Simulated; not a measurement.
# ThSe, PBE: a self-consistent calculation at fixed positions

Program: an electronic-structure code (development build), plane waves with its own PAW datasets. The cell is a known structure type with other elements put in, at an estimated volume. It was generated, and needn't be a real material.

## Input

Lengths are in Å, energies in eV and positions fractional. Keys for the starting density, mixing and convergence are left out.

```yaml
crystal:
  lattice:
    - [0.0, 2.990786, 2.990786]
    - [2.990786, 0.0, 2.990786]
    - [2.990786, 2.990786, 0.0]
  atoms:
    - { symbol: Th, position: [0.5, 0.5, 0.5] }
    - { symbol: Se, position: [0.0, 0.0, 0.0] }
kpoints:
  mp_grid: { grid: [5, 5, 5], shift: [0.0, 0.0, 0.0] }
magnetization:
  spin_polarized: false
scf:
  occupations: { method: fermi_dirac }
  lower_state_search: "off"
hamiltonian:
  pseudopotentials: { kind: paw }
  xc: pbe
basis:
  ecutwfc: 420
```

## Result

- Free energy: -18705.8166 eV per cell, -9352.9083 eV per atom (its zero depends on the PAW datasets)
- Energy extrapolated to zero smearing: -18705.7810 eV per cell
- Valence electrons: 28
- k-points at the start of the run: 10
- Spin: not polarised

Electrons near each atom are the smooth valence density's integral over a sphere (radii in Å: Th 1.40, Se 1.40). The spheres may overlap, only waves up to 11 Å⁻¹ are summed, and the values aren't ionic charges.

| Atom | Electrons |
|---|---|
| Th 1 | 8.57 |
| Se 2 | 15.30 |

Long-wave Fourier components of the smooth valence density, as its integral over the cell times exp(-iG·r), in electrons:

| h k l | d, Å | Re | Im |
|---|---|---|---|
| 0 0 1 | 3.454 | 6.92 | 0.00 |
| 0 1 0 | 3.454 | 6.92 | 0.00 |
| 1 0 0 | 3.454 | 6.92 | 0.00 |
| 1 1 1 | 3.454 | 6.92 | 0.00 |
| 0 1 1 | 2.991 | 14.6 | 0.00 |
| 1 0 1 | 2.991 | 14.6 | 0.00 |
| 1 1 0 | 2.991 | 14.6 | 0.00 |
| 0 1 -1 | 2.115 | 9.61 | 0.00 |
| 1 0 -1 | 2.115 | 9.61 | 0.00 |
| 1 1 2 | 2.115 | 9.61 | 0.00 |
| 1 2 1 | 2.115 | 9.61 | 0.00 |
| 1 -1 0 | 2.115 | 9.61 | 0.00 |
| 2 1 1 | 2.115 | 9.61 | 0.00 |
| 0 1 2 | 1.804 | 6.40 | 0.00 |

This state isn't known to be the ground state.
